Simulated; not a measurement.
# Au2F5CuPt3, r2SCAN: a self-consistent calculation at fixed positions

Program: an electronic-structure code (development build), plane waves with its own PAW datasets. The cell is a stack of two films. It was generated, and needn't be a real material.

## Input

Lengths are in Å, energies in eV and positions fractional. Keys for the starting density, mixing and convergence are left out.

```yaml
crystal:
  lattice:
    - [4.51114, -0.011693, -0.003693]
    - [-0.580957, 3.764177, -0.019658]
    - [-0.00797, -0.051911, 9.631383]
  atoms:
    - { symbol: Au, position: [0.856846, 0.679693, 0.128618] }
    - { symbol: F, position: [0.125429, 0.449445, 0.23419] }
    - { symbol: F, position: [0.681674, 0.952562, 0.046694] }
    - { symbol: F, position: [0.38184, 0.070655, 0.458811] }
    - { symbol: F, position: [0.018544, 0.384677, 0.543095] }
    - { symbol: F, position: [0.724277, 0.702035, 0.33626] }
    - { symbol: Cu, position: [0.356132, 0.550474, 0.447949] }
    - { symbol: Au, position: [0.324662, 0.73855, 0.696664] }
    - { symbol: Pt, position: [0.367812, 0.227937, 0.879592] }
    - { symbol: Pt, position: [0.828004, 0.763229, 0.889753] }
    - { symbol: Pt, position: [0.871689, 0.229256, 0.706435] }
kpoints:
  mp_grid: { grid: [4, 5, 2], shift: [0.0, 0.0, 0.0] }
magnetization:
  spin_polarized: false
scf:
  occupations: { method: fermi_dirac }
  lower_state_search: "off"
hamiltonian:
  pseudopotentials: { kind: paw }
  xc: r2scan
total_charge: 2
basis:
  ecutwfc: 500
```

## Result

- Free energy: -74625.1799 eV per cell, -6784.1073 eV per atom (its zero depends on the PAW datasets)
- Energy extrapolated to zero smearing: -74625.0542 eV per cell
- Valence electrons: 144
- k-points at the start of the run: 22
- Spin: not polarised

Electrons near each atom are the smooth valence density's integral over a sphere (radii in Å: Au 1.40, F 0.96, Cu 1.40, Pt 1.40). The spheres may overlap, only waves up to 11 Å⁻¹ are summed, and the values aren't ionic charges.

| Atom | Electrons |
|---|---|
| Au 1 | 19.07 |
| F 2 | 6.70 |
| F 3 | 7.19 |
| F 4 | 6.67 |
| F 5 | 6.86 |
| F 6 | 6.62 |
| Cu 7 | 18.97 |
| Au 8 | 17.88 |
| Pt 9 | 16.77 |
| Pt 10 | 17.38 |
| Pt 11 | 17.27 |

Long-wave Fourier components of the smooth valence density, as its integral over the cell times exp(-iG·r), in electrons:

| h k l | d, Å | Re | Im |
|---|---|---|---|
| 0 0 1 | 9.631 | 0.39 | 22.3 |
| 0 0 2 | 4.816 | -1.74 | 7.50 |
| 1 0 0 | 4.457 | 1.49 | -0.24 |
| 1 0 -1 | 4.050 | 2.97 | 31.9 |
| 1 0 1 | 4.040 | 18.1 | 26.6 |
| 0 1 0 | 3.763 | -18.0 | 17.2 |
| 0 1 -1 | 3.517 | 2.68 | -6.17 |
| 0 1 1 | 3.492 | 29.7 | 21.7 |
| 1 0 -2 | 3.276 | -24.8 | 16.6 |
| 1 0 2 | 3.265 | -2.42 | -26.4 |
| 0 0 3 | 3.210 | -12.2 | -15.5 |
| 1 -1 0 | 3.124 | 6.91 | 13.2 |
| 0 1 -2 | 2.980 | -4.98 | -0.07 |
| 1 -1 1 | 2.977 | 13.1 | -38.9 |

This state isn't known to be the ground state.
